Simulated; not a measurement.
# Li2GePdO6, a composed functional: a self-consistent calculation at fixed positions

Program: an electronic-structure code (development build), plane waves with its own PAW datasets. The cell is a known structure type with other elements put in, at an estimated volume. It was generated, and needn't be a real material.

## Input

Lengths are in Å, energies in eV and positions fractional. Keys for the starting density, mixing and convergence are left out.

```yaml
crystal:
  lattice:
    - [2.375865, 4.115116, 0.0]
    - [-2.375865, 4.115116, 0.0]
    - [0.0, -2.743411, 4.544703]
  atoms:
    - { symbol: Li, position: [0.30167, 0.30167, 0.90501] }
    - { symbol: Li, position: [0.03233, 0.03233, 0.09699] }
    - { symbol: Ge, position: [0.50701, 0.50701, 0.52103] }
    - { symbol: Pd, position: [0.82695, 0.82695, 0.48085] }
    - { symbol: O, position: [0.873, 0.617, 0.725] }
    - { symbol: O, position: [0.235, 0.873, 0.725] }
    - { symbol: O, position: [0.617, 0.235, 0.725] }
    - { symbol: O, position: [0.103, 0.455, 0.275] }
    - { symbol: O, position: [0.717, 0.103, 0.275] }
    - { symbol: O, position: [0.455, 0.717, 0.275] }
kpoints:
  mp_grid: { grid: [5, 5, 4], shift: [0.0, 0.0, 0.5] }
magnetization:
  spin_polarized: false
scf:
  occupations: { method: fermi_dirac }
  lower_state_search: "off"
hamiltonian:
  pseudopotentials: { kind: paw }
  xc: { exchange: slater, correlation: pbe }
basis:
  ecutwfc: 420
```

## Result

- Free energy: -14652.5540 eV per cell, -1465.2554 eV per atom (its zero depends on the PAW datasets)
- Energy extrapolated to zero smearing: -14652.4521 eV per cell
- Valence electrons: 74
- k-points at the start of the run: 50
- Spin: not polarised

Electrons near each atom are the smooth valence density's integral over a sphere (radii in Å: Li 1.40, Ge 1.40, Pd 1.40, O 0.95). The spheres may overlap, only waves up to 11 Å⁻¹ are summed, and the values aren't ionic charges.

| Atom | Electrons |
|---|---|
| Li 1 | 3.67 |
| Li 2 | 3.71 |
| Ge 3 | 15.77 |
| Pd 4 | 19.62 |
| O 5 | 5.74 |
| O 6 | 5.74 |
| O 7 | 5.74 |
| O 8 | 5.74 |
| O 9 | 5.74 |
| O 10 | 5.74 |

Long-wave Fourier components of the smooth valence density, as its integral over the cell times exp(-iG·r), in electrons:

| h k l | d, Å | Re | Im |
|---|---|---|---|
| 0 0 1 | 4.545 | -26.7 | -0.23 |
| 0 1 0 | 3.940 | -4.75 | 12.3 |
| 1 0 0 | 3.940 | -4.75 | 12.3 |
| 1 1 -1 | 3.940 | -4.75 | -12.3 |
| 0 1 -1 | 3.523 | 5.00 | -12.2 |
| 1 0 -1 | 3.523 | 5.00 | -12.2 |
| 1 1 0 | 3.523 | 5.00 | 12.2 |
| 0 1 1 | 2.625 | 5.85 | -12.5 |
| 1 0 1 | 2.625 | 5.85 | -12.5 |
| 1 1 -2 | 2.625 | 5.85 | 12.5 |
| 1 2 -1 | 2.376 | 10.3 | 0.05 |
| 1 -1 0 | 2.376 | 10.3 | 0.05 |
| 2 1 -1 | 2.376 | 10.3 | -0.05 |
| 1 1 1 | 2.273 | -2.21 | -4.87 |

This state isn't known to be the ground state.
